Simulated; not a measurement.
# TlAg2PS4, r2SCAN: a self-consistent calculation at fixed positions

Program: an electronic-structure code (development build), plane waves with its own PAW datasets. The cell is a known structure type with other elements put in, at an estimated volume, with no exact symmetry. It was generated, and needn't be a real material.

## Input

Lengths are in Å, energies in eV and positions fractional. Keys for the starting density, mixing and convergence are left out.

```yaml
crystal:
  lattice:
    - [-3.26068544, 3.29684851, 4.15903633]
    - [3.21055295, -3.19248561, 4.03332776]
    - [3.39248103, 3.32428019, -4.07411924]
  atoms:
    - { symbol: Tl, position: [0.506475, 0.507295, 0.011225] }
    - { symbol: Ag, position: [0.75175, 0.26394, 0.499565] }
    - { symbol: Ag, position: [0.245212, 0.74491, 0.494674] }
    - { symbol: P, position: [0.007179, 0.004305, 0.002154] }
    - { symbol: S, position: [0.324942, 0.319852, 0.360962] }
    - { symbol: S, position: [0.679746, 0.03499, 0.997055] }
    - { symbol: S, position: [0.967259, 0.956418, 0.64553] }
    - { symbol: S, position: [0.049538, 0.670706, 0.002001] }
kpoints:
  mp_grid: { grid: [4, 4, 4], shift: [0.0, 0.0, 0.5] }
magnetization:
  spin_polarized: false
scf:
  occupations: { method: fermi_dirac }
  lower_state_search: "off"
hamiltonian:
  pseudopotentials: { kind: paw }
  xc: r2scan
basis:
  ecutwfc: 500
```

## Result

- Free energy: -31051.6807 eV per cell, -3881.4601 eV per atom (its zero depends on the PAW datasets)
- Energy extrapolated to zero smearing: -31051.6807 eV per cell
- Valence electrons: 80
- k-points at the start of the run: 32
- Spin: not polarised

Electrons near each atom are the smooth valence density's integral over a sphere (radii in Å: Tl 1.40, Ag 1.40, P 1.39, S 1.32). The spheres may overlap, only waves up to 11 Å⁻¹ are summed, and the values aren't ionic charges.

| Atom | Electrons |
|---|---|
| Tl 1 | 11.16 |
| Ag 2 | 17.99 |
| Ag 3 | 18.02 |
| P 4 | 5.55 |
| S 5 | 5.51 |
| S 6 | 5.47 |
| S 7 | 5.52 |
| S 8 | 5.48 |

Long-wave Fourier components of the smooth valence density, as its integral over the cell times exp(-iG·r), in electrons:

| h k l | d, Å | Re | Im |
|---|---|---|---|
| 1 0 0 | 5.213 | -1.34 | -0.13 |
| 1 0 -1 | 5.171 | -2.04 | -0.67 |
| 0 1 0 | 5.106 | -4.04 | 0.55 |
| 0 1 -1 | 5.082 | -0.48 | -0.51 |
| 0 0 1 | 4.769 | -15.7 | -1.16 |
| 1 -1 0 | 4.581 | -16.0 | -1.19 |
| 1 1 -1 | 4.095 | -21.3 | 0.79 |
| 1 -1 1 | 3.308 | 28.7 | 1.49 |
| 1 -1 -1 | 3.299 | 28.6 | 1.48 |
| 1 1 0 | 3.121 | 34.5 | 7.77 |
| 2 0 -1 | 3.095 | 33.8 | -9.20 |
| 1 1 -2 | 3.092 | 34.1 | 7.61 |
| 0 2 -1 | 3.013 | 33.9 | -10.7 |
| 1 0 1 | 2.838 | -7.52 | 5.85 |

This state isn't known to be the ground state.
